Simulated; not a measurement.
# Ta6Al2C4, a composed functional +U: a self-consistent calculation at fixed positions

Program: an electronic-structure code (development build), plane waves with its own PAW datasets. The cell is strained, with displaced atoms. It was generated, and needn't be a real material.

## Input

Lengths are in Å, energies in eV and positions fractional. Keys for the starting density, mixing and convergence are left out.

```yaml
crystal:
  lattice:
    - [1.554853, 2.703437, -0.046604]
    - [-1.624358, 2.743566, 0.020692]
    - [-0.416746, -0.092646, 19.715082]
  atoms:
    - { symbol: Ta, position: [0.346204, 0.355991, 0.135242] }
    - { symbol: Ta, position: [0.662378, 0.625003, 0.631083] }
    - { symbol: Ta, position: [0.334357, 0.345506, 0.368599] }
    - { symbol: Ta, position: [0.675518, 0.657241, 0.86803] }
    - { symbol: Ta, position: [0.939521, 0.975566, 0.5055] }
    - { symbol: Ta, position: [0.016704, 0.025638, 0.99819] }
    - { symbol: Al, position: [0.923783, 0.97224, 0.74342] }
    - { symbol: Al, position: [0.040331, 0.942885, 0.247055] }
    - { symbol: C, position: [0.675931, 0.644026, 0.069377] }
    - { symbol: C, position: [0.359897, 0.341189, 0.564476] }
    - { symbol: C, position: [0.632668, 0.701282, 0.429944] }
    - { symbol: C, position: [0.335408, 0.318075, 0.934691] }
kpoints:
  mp_grid: { grid: [7, 6, 1], shift: [0.5, 0.0, 0.5] }
magnetization:
  spin_polarized: false
scf:
  occupations: { method: cold, width: 0.0444 }
  lower_state_search: "off"
hamiltonian:
  pseudopotentials: { kind: paw }
  xc: { exchange: r2scan, correlation: pbe }
  hubbard:
    projectors: all-electron-ortho-atomic
    sites: [{ species: Ta, l: d, u_eff: 5.69 }]
basis:
  ecutwfc: 500
```

## Result

- Free energy: -61707.2902 eV per cell, -5142.2742 eV per atom (its zero depends on the PAW datasets)
- Energy extrapolated to zero smearing: -61707.2905 eV per cell
- Valence electrons: 100
- k-points at the start of the run: 22
- Spin: not polarised

Electrons near each atom are the smooth valence density's integral over a sphere (radii in Å: Ta 1.40, Al 1.40, C 1.06). The spheres may overlap, only waves up to 11 Å⁻¹ are summed, and the values aren't ionic charges.

| Atom | Electrons |
|---|---|
| Ta 1 | 11.25 |
| Ta 2 | 11.32 |
| Ta 3 | 11.26 |
| Ta 4 | 11.17 |
| Ta 5 | 11.54 |
| Ta 6 | 11.40 |
| Al 7 | 2.05 |
| Al 8 | 2.08 |
| C 9 | 4.09 |
| C 10 | 4.29 |
| C 11 | 4.10 |
| C 12 | 4.18 |

Eigenvalues of the Hubbard occupation matrices (for one spin):

- Ta 1 5d: 0.29 0.32 0.39 0.44 0.47
- Ta 2 5d: 0.30 0.32 0.36 0.47 0.51
- Ta 3 5d: 0.28 0.32 0.37 0.45 0.47
- Ta 4 5d: 0.30 0.32 0.38 0.43 0.46
- Ta 5 5d: 0.29 0.34 0.36 0.39 0.41
- Ta 6 5d: 0.31 0.32 0.35 0.38 0.40

Long-wave Fourier components of the smooth valence density, as the integral over the cell of the density times exp(-iG·r), in electrons:

| h k l | d, Å | Re | Im |
|---|---|---|---|
| 0 0 1 | 19.701 | -0.34 | 0.17 |
| 0 0 2 | 9.851 | 24.5 | -0.79 |
| 0 0 3 | 6.567 | -0.40 | 1.95 |
| 0 0 4 | 4.925 | -17.4 | 0.22 |
| 0 0 5 | 3.940 | 1.04 | 2.84 |
| 0 0 6 | 3.284 | 12.1 | -1.69 |
| 0 0 7 | 2.814 | 0.70 | 2.07 |
| 0 1 0 | 2.775 | -6.30 | -0.31 |
| 0 1 1 | 2.760 | -10.3 | -1.58 |
| 0 1 -1 | 2.736 | 10.4 | -1.66 |
| 1 1 0 | 2.723 | -1.18 | 1.84 |
| 1 0 0 | 2.713 | -5.10 | 1.96 |
| 1 0 -1 | 2.703 | 13.0 | -3.02 |
| 1 1 -1 | 2.701 | -12.5 | -4.52 |

This state isn't known to be the ground state.
